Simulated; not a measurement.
# SbSe4Na3, a composed functional: a self-consistent calculation at fixed positions

Program: an electronic-structure code (development build), plane waves with its own PAW datasets. The cell is strained, with displaced atoms. It was generated, and needn't be a real material.

## Input

Lengths are in Å, energies in eV and positions fractional. Keys for the starting density, mixing and convergence are left out.

```yaml
crystal:
  lattice:
    - [-3.872685, 3.828162, 3.862129]
    - [3.905208, -3.886763, 3.953253]
    - [3.893698, 3.907777, -3.92073]
  atoms:
    - { symbol: Sb, position: [0.971549, 0.979096, 0.955789] }
    - { symbol: Se, position: [0.3791, 0.408775, 0.389663] }
    - { symbol: Se, position: [0.614953, 0.992876, 0.986169] }
    - { symbol: Se, position: [0.01798, 0.003622, 0.623068] }
    - { symbol: Se, position: [0.980798, 0.616087, 0.006968] }
    - { symbol: Na, position: [0.038403, 0.518024, 0.550191] }
    - { symbol: Na, position: [0.450063, 0.995638, 0.483781] }
    - { symbol: Na, position: [0.469505, 0.488419, 0.985977] }
kpoints:
  mp_grid: { grid: [4, 3, 3], shift: [0.0, 0.5, 0.5] }
magnetization:
  spin_polarized: false
scf:
  occupations: { method: fermi_dirac }
  lower_state_search: "off"
hamiltonian:
  pseudopotentials: { kind: paw }
  xc: { exchange: { rpw86: 0.67, slater: 0.33 }, correlation: vwn5 }
basis:
  ecutwfc: 420
```

## Result

- Free energy: -32952.6871 eV per cell, -4119.0859 eV per atom (its zero depends on the PAW datasets)
- Energy extrapolated to zero smearing: -32952.6839 eV per cell
- Valence electrons: 106
- k-points at the start of the run: 19
- Spin: not polarised

Electrons near each atom are the smooth valence density's integral over a sphere (radii in Å: Sb 1.40, Se 1.40, Na 1.40). The spheres may overlap, only waves up to 11 Å⁻¹ are summed, and the values aren't ionic charges.

| Atom | Electrons |
|---|---|
| Sb 1 | 13.12 |
| Se 2 | 14.88 |
| Se 3 | 15.00 |
| Se 4 | 15.05 |
| Se 5 | 14.94 |
| Na 6 | 8.16 |
| Na 7 | 8.15 |
| Na 8 | 8.18 |

Long-wave Fourier components of the smooth valence density, as the integral over the cell of the density times exp(-iG·r), in electrons:

| h k l | d, Å | Re | Im |
|---|---|---|---|
| 0 1 0 | 5.543 | 10.1 | 4.21 |
| 0 1 -1 | 5.539 | 11.1 | -2.48 |
| 0 0 1 | 5.507 | 11.5 | 7.12 |
| 1 0 -1 | 5.497 | 11.4 | 3.90 |
| 1 -1 0 | 5.477 | 13.2 | 0.83 |
| 1 0 0 | 5.456 | 11.6 | -3.98 |
| 1 1 -1 | 3.907 | -8.09 | 3.50 |
| 1 -1 -1 | 3.899 | -5.24 | -1.59 |
| 1 -1 1 | 3.868 | -4.35 | 3.11 |
| 0 2 -1 | 3.206 | -3.14 | -24.0 |
| 1 1 -2 | 3.194 | -1.78 | 20.6 |
| 1 -2 0 | 3.192 | -4.49 | 20.4 |
| 0 1 1 | 3.187 | -0.15 | 27.3 |
| 1 0 -2 | 3.186 | -2.34 | 27.6 |

This state isn't known to be the ground state.
